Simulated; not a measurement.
# Pb2Sb2O4Cl2, PBE: a self-consistent calculation at fixed positions

Program: an electronic-structure code (development build), plane waves with its own PAW datasets. The cell is a slab in vacuum. It was generated, and needn't be a real material.

## Input

Lengths are in Å, energies in eV and positions fractional. Keys for the starting density, mixing and convergence are left out.

```yaml
crystal:
  lattice:
    - [8.703683, 0.0, 0.0]
    - [1.8428, -5.331802, 0.0]
    - [0.0, 0.0, 11.495196]
  atoms:
    - { symbol: Pb, position: [0.398359, 0.299749, 0.123059] }
    - { symbol: Pb, position: [0.895949, 0.53717, 0.122638] }
    - { symbol: Sb, position: [0.170376, 0.896382, 0.276733] }
    - { symbol: Sb, position: [0.559947, 0.698843, 0.320349] }
    - { symbol: O, position: [0.356655, 0.015465, 0.297105] }
    - { symbol: O, position: [0.162858, 0.698553, 0.112584] }
    - { symbol: O, position: [0.389323, 0.572497, 0.295937] }
    - { symbol: O, position: [0.136345, 0.140501, 0.117179] }
    - { symbol: Cl, position: [0.539042, 0.727012, 0.014458] }
    - { symbol: Cl, position: [0.733954, 0.128091, 0.207565] }
kpoints:
  mp_grid: { grid: [3, 4, 1], shift: [0.5, 0.0, 0.0] }
magnetization:
  spin_polarized: false
scf:
  occupations: { method: fermi_dirac }
  lower_state_search: "off"
hamiltonian:
  pseudopotentials: { kind: paw }
  xc: pbe
basis:
  ecutwfc: 420
```

## Result

- Free energy: -41208.1930 eV per cell, -4120.8193 eV per atom (its zero depends on the PAW datasets)
- Energy extrapolated to zero smearing: -41208.1322 eV per cell
- Valence electrons: 96
- k-points at the start of the run: 7
- Spin: not polarised

Electrons near each atom are the smooth valence density's integral over a sphere (radii in Å: Pb 1.40, Sb 1.40, O 0.95, Cl 1.28). The spheres may overlap, only waves up to 11 Å⁻¹ are summed, and the values aren't ionic charges.

| Atom | Electrons |
|---|---|
| Pb 1 | 11.75 |
| Pb 2 | 11.70 |
| Sb 3 | 13.15 |
| Sb 4 | 13.24 |
| O 5 | 5.69 |
| O 6 | 5.45 |
| O 7 | 5.73 |
| O 8 | 5.43 |
| Cl 9 | 6.11 |
| Cl 10 | 6.16 |

Long-wave Fourier components of the smooth valence density, as its integral over the cell times exp(-iG·r), in electrons:

| h k l | d, Å | Re | Im |
|---|---|---|---|
| 0 0 1 | 11.495 | 24.6 | -71.5 |
| 1 0 0 | 8.226 | -14.4 | -16.7 |
| 1 0 1 | 6.690 | -9.53 | 7.56 |
| 1 0 -1 | 6.690 | 19.9 | -10.7 |
| 0 0 2 | 5.748 | -26.2 | -18.0 |
| 1 1 0 | 5.341 | 4.36 | -16.3 |
| 0 1 0 | 5.332 | -2.52 | 15.3 |
| 1 1 1 | 4.843 | -19.7 | -2.09 |
| 1 1 -1 | 4.843 | 2.30 | 12.7 |
| 0 1 1 | 4.837 | 2.35 | -8.35 |
| 0 1 -1 | 4.837 | -18.8 | -4.73 |
| 1 0 2 | 4.712 | 2.72 | -6.91 |
| 1 0 -2 | 4.712 | 5.20 | 24.4 |
| 2 0 0 | 4.113 | 3.34 | -1.25 |

This state isn't known to be the ground state.
